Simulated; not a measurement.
# Gd3NdC4B3, PBE: a self-consistent calculation at fixed positions

Program: an electronic-structure code (development build), plane waves with its own PAW datasets. The cell is a crystal's, with a point defect. It was generated, and needn't be a real material.

## Input

Lengths are in Å, energies in eV and positions fractional. Keys for the starting density, mixing and convergence are left out.

```yaml
crystal:
  lattice:
    - [3.677562, 0.003234, -0.01702]
    - [-0.012295, 3.72286, 0.032071]
    - [-1.468098, -0.60445, 11.725079]
  atoms:
    - { symbol: Gd, position: [0.226012, 0.954374, 0.348526] }
    - { symbol: Gd, position: [0.831094, 0.025348, 0.652467] }
    - { symbol: Nd, position: [0.601113, 0.430911, 0.140203] }
    - { symbol: Gd, position: [0.384975, 0.578678, 0.858628] }
    - { symbol: C, position: [0.124949, 0.934428, 0.1193] }
    - { symbol: C, position: [0.882808, 0.075203, 0.883444] }
    - { symbol: C, position: [0.711353, 0.462789, 0.334077] }
    - { symbol: C, position: [0.302921, 0.537807, 0.663486] }
    - { symbol: B, position: [0.007923, 0.993452, 0.005189] }
    - { symbol: B, position: [0.740136, 0.467134, 0.450049] }
    - { symbol: B, position: [0.263665, 0.547709, 0.548268] }
kpoints:
  mp_grid: { grid: [5, 5, 2], shift: [0.5, 0.5, 0.5] }
magnetization:
  spin_polarized: false
scf:
  occupations: { method: fermi_dirac }
  lower_state_search: "off"
hamiltonian:
  pseudopotentials: { kind: paw }
  xc: pbe
basis:
  ecutwfc: 420
```

## Result

- Free energy: -36779.3667 eV per cell, -3343.5788 eV per atom (its zero depends on the PAW datasets)
- Energy extrapolated to zero smearing: -36777.9685 eV per cell
- Valence electrons: 93
- k-points at the start of the run: 25
- Spin: not polarised

Electrons near each atom are the smooth valence density's integral over a sphere (radii in Å: Gd 1.40, Nd 1.40, C 1.06, B 1.15). The spheres may overlap, only waves up to 11 Å⁻¹ are summed, and the values aren't ionic charges.

| Atom | Electrons |
|---|---|
| Gd 1 | 15.87 |
| Gd 2 | 15.86 |
| Nd 3 | 11.68 |
| Gd 4 | 15.97 |
| C 5 | 4.03 |
| C 6 | 3.84 |
| C 7 | 4.15 |
| C 8 | 4.15 |
| B 9 | 3.75 |
| B 10 | 3.32 |
| B 11 | 3.35 |

Long-wave Fourier components of the smooth valence density, as its integral over the cell times exp(-iG·r), in electrons:

| h k l | d, Å | Re | Im |
|---|---|---|---|
| 0 0 1 | 11.723 | -1.48 | 3.05 |
| 0 0 2 | 5.862 | -11.8 | 3.87 |
| 0 0 3 | 3.908 | 7.44 | 1.51 |
| 0 1 0 | 3.720 | 3.53 | 4.03 |
| 1 0 0 | 3.647 | -3.83 | -4.79 |
| 1 0 -1 | 3.617 | -3.04 | -2.35 |
| 0 1 -1 | 3.590 | -10.7 | 2.78 |
| 0 1 1 | 3.502 | -15.4 | -2.08 |
| 1 0 1 | 3.361 | -13.1 | -0.39 |
| 1 0 -2 | 3.293 | -18.5 | 6.84 |
| 0 1 -2 | 3.203 | 7.07 | 2.92 |
| 0 1 2 | 3.082 | -10.5 | -4.47 |
| 1 0 2 | 2.932 | 22.1 | -4.84 |
| 0 0 4 | 2.931 | -36.5 | -1.65 |

This state isn't known to be the ground state.
